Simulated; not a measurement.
# Cd2, a composed functional: a self-consistent calculation at fixed positions

Program: an electronic-structure code (development build), plane waves with its own PAW datasets. The cell is a known structure type with other elements put in, at an estimated volume. It was generated, and needn't be a real material.

## Input

Lengths are in Å, energies in eV and positions fractional. Keys for the starting density, mixing and convergence are left out.

```yaml
crystal:
  lattice:
    - [1.597554, 2.76704, 0.0]
    - [-1.597554, 2.76704, 0.0]
    - [0.0, 0.0, 5.931118]
  atoms:
    - { symbol: Cd, position: [0.33333, 0.33334, 0.25] }
    - { symbol: Cd, position: [0.66666, 0.66667, 0.75] }
kpoints:
  mp_grid: { grid: [6, 6, 3], shift: [0.0, 0.0, 0.0] }
magnetization:
  spin_polarized: false
scf:
  occupations: { method: fermi_dirac }
  lower_state_search: "off"
hamiltonian:
  pseudopotentials: { kind: paw }
  xc: { exchange: r2scan, correlation: pbe }
basis:
  ecutwfc: 500
```

## Result

- Free energy: -16535.4051 eV per cell, -8267.7025 eV per atom (its zero depends on the PAW datasets)
- Energy extrapolated to zero smearing: -16535.3900 eV per cell
- Valence electrons: 40
- k-points at the start of the run: 14
- Spin: not polarised

Electrons near each atom are the smooth valence density's integral over a sphere (radii in Å: Cd 1.40). The spheres may overlap, only waves up to 11 Å⁻¹ are summed, and the values aren't ionic charges.

| Atom | Electrons |
|---|---|
| Cd 1 | 18.61 |
| Cd 2 | 18.61 |

Long-wave Fourier components of the smooth valence density, as its integral over the cell times exp(-iG·r), in electrons:

| h k l | d, Å | Re | Im |
|---|---|---|---|
| 0 0 2 | 2.966 | -26.7 | 0.00 |
| 0 1 0 | 2.767 | -12.7 | 0.00 |
| 1 0 0 | 2.767 | -12.7 | 0.00 |
| 1 1 0 | 2.767 | -12.7 | 0.00 |
| 0 1 1 | 2.508 | -20.3 | 0.00 |
| 0 1 -1 | 2.508 | 20.3 | 0.00 |
| 1 1 1 | 2.508 | 20.3 | 0.00 |
| 1 1 -1 | 2.508 | -20.3 | 0.00 |
| 1 0 1 | 2.508 | -20.3 | 0.00 |
| 1 0 -1 | 2.508 | 20.3 | 0.00 |
| 0 1 2 | 2.023 | 9.42 | 0.00 |
| 0 1 -2 | 2.023 | 9.42 | 0.00 |
| 1 0 2 | 2.023 | 9.42 | 0.00 |
| 1 0 -2 | 2.023 | 9.42 | 0.00 |

This state isn't known to be the ground state.
